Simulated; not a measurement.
# Sb2Te2Er2, a composed functional: a self-consistent calculation at fixed positions

Program: an electronic-structure code (development build), plane waves with its own PAW datasets. The cell is a known structure type with other elements put in, then strained and with its atoms displaced. It was generated, and needn't be a real material.

## Input

Lengths are in Å, energies in eV and positions fractional. Keys for the starting density, mixing and convergence are left out.

```yaml
crystal:
  lattice:
    - [4.338651, 0.002867, -0.002801]
    - [0.002867, 4.349896, -0.004076]
    - [-0.005875, -0.008549, 9.135799]
  atoms:
    - { symbol: Sb, position: [0.017482, 0.921398, 0.001404] }
    - { symbol: Sb, position: [0.515508, 0.504847, 0.02106] }
    - { symbol: Te, position: [0.94669, 0.518025, 0.613617] }
    - { symbol: Te, position: [0.4756, 0.019363, 0.419365] }
    - { symbol: Er, position: [0.049903, 0.441607, 0.269461] }
    - { symbol: Er, position: [0.444788, 0.041915, 0.743595] }
kpoints:
  mp_grid: { grid: [4, 4, 2], shift: [0.5, 0.0, 0.5] }
magnetization:
  spin_polarized: false
scf:
  occupations: { method: fermi_dirac, width: 0.0349 }
  lower_state_search: "off"
hamiltonian:
  pseudopotentials: { kind: paw }
  xc:
    exchange: { pbe: { weight: 1.0, kappa: 1.272, mu: 0.1314 } }
    correlation: lda
basis:
  ecutwfc: 420
```

## Result

- Free energy: -50963.1856 eV per cell, -8493.8643 eV per atom (its zero depends on the PAW datasets)
- Energy extrapolated to zero smearing: -50963.0658 eV per cell
- Valence electrons: 106
- k-points at the start of the run: 16
- Spin: not polarised

Electrons near each atom are the smooth valence density's integral over a sphere (radii in Å: Sb 1.40, Te 1.40, Er 1.40). The spheres may overlap, only waves up to 11 Å⁻¹ are summed, and the values aren't ionic charges.

| Atom | Electrons |
|---|---|
| Sb 1 | 13.22 |
| Sb 2 | 13.22 |
| Te 3 | 14.16 |
| Te 4 | 14.20 |
| Er 5 | 20.00 |
| Er 6 | 19.99 |

Long-wave Fourier components of the smooth valence density, as its integral over the cell times exp(-iG·r), in electrons:

| h k l | d, Å | Re | Im |
|---|---|---|---|
| 0 0 1 | 9.136 | 0.06 | 0.71 |
| 0 0 2 | 4.568 | -4.02 | -2.11 |
| 0 1 0 | 4.350 | -0.80 | -5.28 |
| 1 0 0 | 4.339 | -0.37 | -9.42 |
| 0 1 -1 | 3.930 | 1.78 | -13.5 |
| 0 1 1 | 3.925 | -4.34 | 26.6 |
| 1 0 -1 | 3.921 | 3.16 | 17.1 |
| 1 0 1 | 3.917 | -2.15 | -18.3 |
| 0 1 -2 | 3.153 | -1.15 | -2.41 |
| 1 0 -2 | 3.148 | -8.72 | 19.7 |
| 0 1 2 | 3.147 | 5.45 | 29.0 |
| 1 0 2 | 3.144 | 2.14 | -1.51 |
| 1 1 0 | 3.074 | -31.0 | -2.19 |
| 1 -1 0 | 3.070 | -24.9 | -11.8 |

This state isn't known to be the ground state.
